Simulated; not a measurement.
# Si2F2Sr, revPBE: a self-consistent calculation at fixed positions

Program: an electronic-structure code (development build), plane waves with its own PAW datasets. The cell is a known structure type with other elements put in, at an estimated volume. It was generated, and needn't be a real material.

## Input

Lengths are in Å, energies in eV and positions fractional. Keys for the starting density, mixing and convergence are left out.

```yaml
crystal:
  lattice:
    - [2.264163, 3.921643, 0.0]
    - [-2.264163, 3.921643, 0.0]
    - [0.0, 0.0, 4.843533]
  atoms:
    - { symbol: Si, position: [0.3333, 0.3334, 0.4656] }
    - { symbol: Si, position: [0.6667, 0.6666, 0.5344] }
    - { symbol: F, position: [0.3333, 0.3334, 0.1067] }
    - { symbol: F, position: [0.6667, 0.6666, 0.8933] }
    - { symbol: Sr, position: [0.0, 0.0, 0.0] }
kpoints:
  mp_grid: { grid: [5, 5, 4], shift: [0.0, 0.0, 0.0] }
magnetization:
  spin_polarized: false
scf:
  occupations: { method: fermi_dirac, width: 0.011 }
  lower_state_search: "off"
hamiltonian:
  pseudopotentials: { kind: paw }
  xc: revpbe
basis:
  ecutwfc: 420
```

## Result

- Free energy: -6446.8844 eV per cell, -1289.3769 eV per atom (its zero depends on the PAW datasets)
- Energy extrapolated to zero smearing: -6446.8830 eV per cell
- Valence electrons: 32
- k-points at the start of the run: 33
- Spin: not polarised

Electrons near each atom are the smooth valence density's integral over a sphere (radii in Å: Si 1.40, F 0.96, Sr 1.40). The spheres may overlap, only waves up to 11 Å⁻¹ are summed, and the values aren't ionic charges.

| Atom | Electrons |
|---|---|
| Si 1 | 3.78 |
| Si 2 | 3.78 |
| F 3 | 6.78 |
| F 4 | 6.78 |
| Sr 5 | 8.00 |

Long-wave Fourier components of the smooth valence density, as its integral over the cell times exp(-iG·r), in electrons:

| h k l | d, Å | Re | Im |
|---|---|---|---|
| 0 0 1 | 4.843 | 11.9 | 0.00 |
| 0 1 0 | 3.922 | -1.85 | 0.00 |
| 1 0 0 | 3.922 | -1.84 | 0.00 |
| 1 1 0 | 3.922 | -1.84 | 0.00 |
| 0 1 1 | 3.048 | -4.61 | 0.00 |
| 0 1 -1 | 3.048 | 7.49 | 0.00 |
| 1 0 1 | 3.048 | -4.60 | 0.00 |
| 1 0 -1 | 3.048 | 7.50 | 0.00 |
| 1 1 1 | 3.048 | 7.50 | 0.00 |
| 1 1 -1 | 3.048 | -4.60 | 0.00 |
| 0 0 2 | 2.422 | 6.77 | 0.00 |
| 1 -1 0 | 2.264 | 12.4 | 0.00 |
| 1 2 0 | 2.264 | 12.4 | 0.00 |
| 2 1 0 | 2.264 | 12.4 | 0.00 |

This state isn't known to be the ground state.
